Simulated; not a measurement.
# CaS, PBE: a self-consistent calculation at fixed positions

Program: an electronic-structure code (development build), plane waves with its own PAW datasets. The cell is a known structure type with other elements put in, at an estimated volume. It was generated, and needn't be a real material.

## Input

Lengths are in Å, energies in eV and positions fractional. Keys for the starting density, mixing and convergence are left out.

```yaml
crystal:
  lattice:
    - [0.0, 2.85182, 2.85182]
    - [2.85182, 0.0, 2.85182]
    - [2.85182, 2.85182, 0.0]
  atoms:
    - { symbol: Ca, position: [0.0, 0.0, 0.0] }
    - { symbol: S, position: [0.25, 0.25, 0.25] }
kpoints:
  mp_grid: { grid: [6, 6, 6], shift: [0.0, 0.0, 0.0] }
magnetization:
  spin_polarized: false
scf:
  occupations: { method: fermi_dirac }
  lower_state_search: "off"
hamiltonian:
  pseudopotentials: { kind: paw }
  xc: pbe
basis:
  ecutwfc: 420
```

## Result

- Free energy: -2721.9018 eV per cell, -1360.9509 eV per atom (its zero depends on the PAW datasets)
- Energy extrapolated to zero smearing: -2721.9018 eV per cell
- Valence electrons: 16
- k-points at the start of the run: 16
- Spin: not polarised

Electrons near each atom are the smooth valence density's integral over a sphere (radii in Å: Ca 1.40, S 1.32). The spheres may overlap, only waves up to 11 Å⁻¹ are summed, and the values aren't ionic charges.

| Atom | Electrons |
|---|---|
| Ca 1 | 8.86 |
| S 2 | 5.61 |

Long-wave Fourier components of the smooth valence density, as its integral over the cell times exp(-iG·r), in electrons:

| h k l | d, Å | Re | Im |
|---|---|---|---|
| 0 0 1 | 3.293 | 6.08 | -3.25 |
| 0 1 0 | 3.293 | 6.08 | -3.25 |
| 1 0 0 | 3.293 | 6.08 | -3.25 |
| 1 1 1 | 3.293 | 6.08 | 3.25 |
| 0 1 1 | 2.852 | 2.99 | 0.00 |
| 1 0 1 | 2.852 | 2.99 | 0.00 |
| 1 1 0 | 2.852 | 2.99 | 0.00 |
| 0 1 -1 | 2.017 | 4.49 | 0.00 |
| 1 0 -1 | 2.017 | 4.49 | 0.00 |
| 1 1 2 | 2.017 | 4.49 | 0.00 |
| 1 2 1 | 2.017 | 4.49 | 0.00 |
| 1 -1 0 | 2.017 | 4.49 | 0.00 |
| 2 1 1 | 2.017 | 4.49 | 0.00 |
| 0 1 2 | 1.720 | 2.75 | 0.25 |

This state isn't known to be the ground state.
